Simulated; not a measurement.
# I2As8O12K2, PBE: a self-consistent calculation at fixed positions

Program: an electronic-structure code (development build), plane waves with its own PAW datasets. The cell is disordered. It was generated, and needn't be a real material.

## Input

Lengths are in Å, energies in eV and positions fractional. Keys for the starting density, mixing and convergence are left out.

```yaml
crystal:
  lattice:
    - [7.985321, 0.730452, -1.399849]
    - [0.929258, 7.331314, 0.528536]
    - [-0.198842, 0.335429, 7.738499]
  atoms:
    - { symbol: I, position: [0.259823, 0.701348, 0.093965] }
    - { symbol: I, position: [0.869957, 0.779087, 0.904048] }
    - { symbol: As, position: [0.348991, 0.310894, 0.379406] }
    - { symbol: As, position: [0.780517, 0.029983, 0.344204] }
    - { symbol: As, position: [0.976388, 0.04826, 0.667683] }
    - { symbol: As, position: [0.068466, 0.413918, 0.100647] }
    - { symbol: As, position: [0.370863, 0.189605, 0.059507] }
    - { symbol: As, position: [0.420816, 0.931025, 0.499497] }
    - { symbol: As, position: [0.975117, 0.074324, 0.088983] }
    - { symbol: As, position: [0.672013, 0.314317, 0.563258] }
    - { symbol: O, position: [0.654292, 0.957762, 0.06191] }
    - { symbol: O, position: [0.913356, 0.430027, 0.798692] }
    - { symbol: O, position: [0.819519, 0.721526, 0.238612] }
    - { symbol: O, position: [0.780587, 0.721279, 0.49069] }
    - { symbol: O, position: [0.446161, 0.971208, 0.861978] }
    - { symbol: O, position: [0.681463, 0.620078, 0.69328] }
    - { symbol: O, position: [0.994213, 0.237217, 0.354872] }
    - { symbol: O, position: [0.193505, 0.019223, 0.917727] }
    - { symbol: O, position: [0.914253, 0.447872, 0.533232] }
    - { symbol: O, position: [0.515248, 0.59466, 0.360826] }
    - { symbol: O, position: [0.052631, 0.784062, 0.289556] }
    - { symbol: O, position: [0.577194, 0.83825, 0.27575] }
    - { symbol: K, position: [0.652239, 0.45007, 0.053002] }
    - { symbol: K, position: [0.233681, 0.599674, 0.659607] }
kpoints:
  mp_grid: { grid: [3, 3, 3], shift: [0.5, 0.0, 0.5] }
magnetization:
  spin_polarized: false
scf:
  occupations: { method: methfessel_paxton, width: 0.2334 }
  lower_state_search: "off"
hamiltonian:
  pseudopotentials: { kind: paw }
  xc: pbe
basis:
  ecutwfc: 420
```

## Result

- Free energy: -63713.7665 eV per cell, -2654.7403 eV per atom (its zero depends on the PAW datasets)
- Energy extrapolated to zero smearing: -63713.7671 eV per cell
- Valence electrons: 244
- k-points at the start of the run: 14
- Spin: not polarised

Electrons near each atom are the smooth valence density's integral over a sphere (radii in Å: I 1.40, As 1.40, O 0.95, K 1.40). The spheres may overlap, only waves up to 11 Å⁻¹ are summed, and the values aren't ionic charges.

| Atom | Electrons |
|---|---|
| I 1 | 14.91 |
| I 2 | 14.91 |
| As 3 | 13.75 |
| As 4 | 13.58 |
| As 5 | 13.60 |
| As 6 | 13.74 |
| As 7 | 13.59 |
| As 8 | 13.41 |
| As 9 | 13.58 |
| As 10 | 13.53 |
| O 11 | 5.29 |
| O 12 | 5.28 |
| O 13 | 5.25 |
| O 14 | 5.19 |
| O 15 | 5.26 |
| O 16 | 5.27 |
| O 17 | 5.32 |
| O 18 | 5.39 |
| O 19 | 5.20 |
| O 20 | 5.31 |
| O 21 | 5.32 |
| O 22 | 5.26 |
| K 23 | 7.83 |
| K 24 | 7.81 |

Long-wave Fourier components of the smooth valence density, as the integral over the cell of the density times exp(-iG·r), in electrons:

| h k l | d, Å | Re | Im |
|---|---|---|---|
| 1 0 0 | 7.779 | 16.9 | 11.7 |
| 0 0 1 | 7.510 | 6.39 | -29.1 |
| 0 1 0 | 7.172 | 18.3 | -0.02 |
| 1 0 -1 | 6.121 | 32.3 | -29.2 |
| 1 1 0 | 5.993 | -5.80 | 4.00 |
| 0 1 1 | 5.643 | -1.12 | 6.84 |
| 1 0 1 | 4.890 | 11.1 | -12.2 |
| 0 1 -1 | 4.826 | 10.2 | 12.1 |
| 1 1 -1 | 4.779 | -29.9 | -1.33 |
| 1 -1 0 | 4.762 | 10.6 | 5.45 |
| 1 1 1 | 4.595 | 6.59 | 14.2 |
| 1 -1 -1 | 4.541 | -16.3 | 1.35 |
| 2 0 0 | 3.889 | 2.40 | 29.5 |
| 2 0 -1 | 3.815 | 3.63 | -7.03 |

This state isn't known to be the ground state.
